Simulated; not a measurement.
# Zr2Se2O6F2, a composed functional: a self-consistent calculation at fixed positions

Program: an electronic-structure code (development build), plane waves with its own PAW datasets. The cell is a known structure type with other elements put in, at an estimated volume. It was generated, and needn't be a real material.

## Input

Lengths are in Å, energies in eV and positions fractional. Keys for the starting density, mixing and convergence are left out.

```yaml
crystal:
  lattice:
    - [4.544203, 4.054664, 0.0]
    - [4.544203, -4.054664, 0.0]
    - [0.0, 0.0, -5.299797]
  atoms:
    - { symbol: Zr, position: [0.1947, 0.8053, 0.0] }
    - { symbol: Zr, position: [0.8053, 0.1947, 0.0] }
    - { symbol: Se, position: [0.2913, 0.2913, 0.7285] }
    - { symbol: Se, position: [0.7087, 0.7087, 0.2715] }
    - { symbol: O, position: [0.5323, 0.2129, 0.7792] }
    - { symbol: O, position: [0.7871, 0.4677, 0.2208] }
    - { symbol: O, position: [0.4677, 0.7871, 0.2208] }
    - { symbol: O, position: [0.2129, 0.5323, 0.7792] }
    - { symbol: F, position: [0.2744, 0.2744, 0.4173] }
    - { symbol: F, position: [0.7256, 0.7256, 0.5827] }
    - { symbol: O, position: [0.131, 0.131, 0.8278] }
    - { symbol: O, position: [0.869, 0.869, 0.1722] }
kpoints:
  mp_grid: { grid: [3, 3, 4], shift: [0.0, 0.0, 0.0] }
magnetization:
  spin_polarized: false
scf:
  occupations: { method: tetrahedron }
  lower_state_search: "off"
hamiltonian:
  pseudopotentials: { kind: paw }
  xc: { exchange: { b88: 0.16, rpbe: 0.84 }, correlation: lyp }
basis:
  ecutwfc: 420
```

## Result

- Free energy: -24355.6456 eV per cell, -2029.6371 eV per atom (its zero depends on the PAW datasets)
- Valence electrons: 106
- k-points at the start of the run: 14
- Spin: not polarised

Electrons near each atom are the smooth valence density's integral over a sphere (radii in Å: Zr 1.40, Se 1.40, O 0.95, F 0.96). The spheres may overlap, only waves up to 11 Å⁻¹ are summed, and the values aren't ionic charges.

| Atom | Electrons |
|---|---|
| Zr 1 | 10.39 |
| Zr 2 | 10.39 |
| Se 3 | 20.07 |
| Se 4 | 20.07 |
| O 5 | 6.09 |
| O 6 | 6.09 |
| O 7 | 6.09 |
| O 8 | 6.09 |
| F 9 | 6.83 |
| F 10 | 6.83 |
| O 11 | 6.06 |
| O 12 | 6.06 |

Long-wave Fourier components of the smooth valence density, as its integral over the cell times exp(-iG·r), in electrons:

| h k l | d, Å | Re | Im |
|---|---|---|---|
| 0 1 0 | 6.051 | -3.28 | 0.00 |
| 1 0 0 | 6.051 | -3.28 | 0.00 |
| 0 0 1 | 5.300 | 12.6 | 0.00 |
| 1 1 0 | 4.544 | -18.8 | 0.00 |
| 1 -1 0 | 4.055 | 26.3 | 0.00 |
| 0 1 1 | 3.987 | 41.4 | 0.00 |
| 0 1 -1 | 3.987 | -22.2 | 0.00 |
| 1 0 1 | 3.987 | 41.4 | 0.00 |
| 1 0 -1 | 3.987 | -22.2 | 0.00 |
| 1 1 1 | 3.450 | 5.53 | 0.00 |
| 1 1 -1 | 3.450 | 45.5 | 0.00 |
| 1 -1 1 | 3.220 | -19.5 | 0.00 |
| 1 -1 -1 | 3.220 | -19.5 | 0.00 |
| 0 2 0 | 3.025 | -38.5 | 0.00 |

This state isn't known to be the ground state.
